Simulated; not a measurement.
# Yb4In2Ge4, PBE: a self-consistent calculation at fixed positions

Program: an electronic-structure code (development build), plane waves with its own PAW datasets. The cell is disordered. It was generated, and needn't be a real material.

## Input

Lengths are in Å, energies in eV and positions fractional. Keys for the starting density, mixing and convergence are left out.

```yaml
crystal:
  lattice:
    - [5.633623, 0.254519, 0.684619]
    - [0.827679, 6.155557, -0.715915]
    - [-1.01789, -0.328374, 6.452493]
  atoms:
    - { symbol: Yb, position: [0.435654, 0.055793, 0.061849] }
    - { symbol: Yb, position: [0.944379, 0.405854, 0.076722] }
    - { symbol: Yb, position: [0.415066, 0.473359, 0.829249] }
    - { symbol: Yb, position: [0.67608, 0.832539, 0.626443] }
    - { symbol: In, position: [0.848533, 0.101403, 0.352117] }
    - { symbol: In, position: [0.003428, 0.843377, 0.989534] }
    - { symbol: Ge, position: [0.356393, 0.402889, 0.398258] }
    - { symbol: Ge, position: [0.507503, 0.668797, 0.234742] }
    - { symbol: Ge, position: [0.99167, 0.429707, 0.591047] }
    - { symbol: Ge, position: [0.05707, 0.079309, 0.714283] }
kpoints:
  mp_grid: { grid: [3, 3, 3], shift: [0.5, 0.0, 0.0] }
magnetization:
  spin_polarized: false
scf:
  occupations: { method: fermi_dirac }
  lower_state_search: "off"
hamiltonian:
  pseudopotentials: { kind: paw }
  xc: pbe
basis:
  ecutwfc: 420
```

## Result

- Free energy: -83555.4365 eV per cell, -8355.5436 eV per atom (its zero depends on the PAW datasets)
- Energy extrapolated to zero smearing: -83555.2460 eV per cell
- Valence electrons: 178
- k-points at the start of the run: 14
- Spin: not polarised

Electrons near each atom are the smooth valence density's integral over a sphere (radii in Å: Yb 1.40, In 1.40, Ge 1.40). The spheres may overlap, only waves up to 11 Å⁻¹ are summed, and the values aren't ionic charges.

| Atom | Electrons |
|---|---|
| Yb 1 | 22.24 |
| Yb 2 | 22.19 |
| Yb 3 | 22.17 |
| Yb 4 | 22.19 |
| In 5 | 11.75 |
| In 6 | 11.74 |
| Ge 7 | 13.12 |
| Ge 8 | 13.09 |
| Ge 9 | 13.20 |
| Ge 10 | 13.16 |

Long-wave Fourier components of the smooth valence density, as its integral over the cell times exp(-iG·r), in electrons:

| h k l | d, Å | Re | Im |
|---|---|---|---|
| 0 0 1 | 6.430 | 16.4 | 6.90 |
| 0 1 0 | 6.070 | -9.84 | -9.18 |
| 1 0 0 | 5.606 | -6.07 | 2.83 |
| 0 1 -1 | 4.872 | 9.23 | -6.06 |
| 1 1 0 | 4.485 | -17.7 | -5.13 |
| 1 0 -1 | 4.243 | -4.89 | -21.2 |
| 1 0 1 | 4.208 | -1.75 | -9.35 |
| 0 1 1 | 4.065 | -6.91 | -5.99 |
| 1 1 -1 | 3.946 | 8.72 | -8.32 |
| 1 -1 0 | 3.829 | 17.9 | 33.4 |
| 1 1 1 | 3.460 | -9.49 | -5.48 |
| 1 -1 1 | 3.457 | -27.6 | -3.82 |
| 0 0 2 | 3.215 | 6.19 | -25.9 |
| 1 -1 -1 | 3.144 | -17.8 | -57.2 |

This state isn't known to be the ground state.
